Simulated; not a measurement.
# HfGe6Fe6, a composed functional: a self-consistent calculation at fixed positions

Program: an electronic-structure code (development build), plane waves with its own PAW datasets. The cell is a slab in vacuum. It was generated, and needn't be a real material.

## Input

Lengths are in Å, energies in eV and positions fractional. Keys for the starting density, mixing and convergence are left out.

```yaml
crystal:
  lattice:
    - [7.982683, 0.0, 0.0]
    - [0.225949, 5.123523, 0.0]
    - [0.0, 0.0, 14.149981]
  atoms:
    - { symbol: Hf, position: [0.011812, 0.45529, 0.251097] }
    - { symbol: Ge, position: [0.472467, 0.408835, 0.059755] }
    - { symbol: Ge, position: [0.5227, 0.881842, 0.156589] }
    - { symbol: Ge, position: [0.983627, 0.433381, 0.059046] }
    - { symbol: Ge, position: [0.008672, 0.936328, 0.157422] }
    - { symbol: Ge, position: [0.364629, 0.440059, 0.250143] }
    - { symbol: Ge, position: [0.677846, 0.441695, 0.271975] }
    - { symbol: Fe, position: [0.261613, 0.663771, 0.100816] }
    - { symbol: Fe, position: [0.258913, 0.946224, 0.248222] }
    - { symbol: Fe, position: [0.250253, 0.189407, 0.10881] }
    - { symbol: Fe, position: [0.766402, 0.161666, 0.103069] }
    - { symbol: Fe, position: [0.76741, 0.913061, 0.274169] }
    - { symbol: Fe, position: [0.746043, 0.681482, 0.104457] }
kpoints:
  mp_grid: { grid: [3, 4, 1], shift: [0.5, 0.5, 0.0] }
magnetization:
  spin_polarized: false
scf:
  occupations: { method: fermi_dirac }
  lower_state_search: "off"
hamiltonian:
  pseudopotentials: { kind: paw }
  xc: { exchange: { rpbe: 0.55, pbe: 0.45 }, correlation: pbe }
basis:
  ecutwfc: 420
```

## Result

- Free energy: -68407.2349 eV per cell, -5262.0950 eV per atom (its zero depends on the PAW datasets)
- Energy extrapolated to zero smearing: -68406.8453 eV per cell
- Valence electrons: 206
- k-points at the start of the run: 6
- Spin: not polarised

Electrons near each atom are the smooth valence density's integral over a sphere (radii in Å: Hf 1.40, Ge 1.40, Fe 1.40). The spheres may overlap, only waves up to 11 Å⁻¹ are summed, and the values aren't ionic charges.

| Atom | Electrons |
|---|---|
| Hf 1 | 23.82 |
| Ge 2 | 13.15 |
| Ge 3 | 13.24 |
| Ge 4 | 13.09 |
| Ge 5 | 13.30 |
| Ge 6 | 12.99 |
| Ge 7 | 12.93 |
| Fe 8 | 16.05 |
| Fe 9 | 15.67 |
| Fe 10 | 16.03 |
| Fe 11 | 15.73 |
| Fe 12 | 15.41 |
| Fe 13 | 15.96 |

Long-wave Fourier components of the smooth valence density, as its integral over the cell times exp(-iG·r), in electrons:

| h k l | d, Å | Re | Im |
|---|---|---|---|
| 0 0 1 | 14.150 | 86.3 | -155 |
| 1 0 0 | 7.975 | 10.9 | 0.25 |
| 0 0 2 | 7.075 | -54.1 | -91.1 |
| 1 0 1 | 6.947 | 0.83 | -14.6 |
| 1 0 -1 | 6.947 | 0.39 | 6.44 |
| 1 0 2 | 5.293 | -17.0 | -0.58 |
| 1 0 -2 | 5.293 | -2.68 | 1.17 |
| 0 1 0 | 5.123 | -20.0 | -1.60 |
| 0 1 1 | 4.817 | -5.90 | 5.65 |
| 0 1 -1 | 4.817 | -12.0 | -13.0 |
| 0 0 3 | 4.717 | -23.7 | -5.88 |
| 1 1 0 | 4.400 | -10.9 | -1.52 |
| 1 -1 0 | 4.227 | 0.67 | 7.80 |
| 1 1 1 | 4.201 | -3.93 | 10.9 |

This state isn't known to be the ground state.
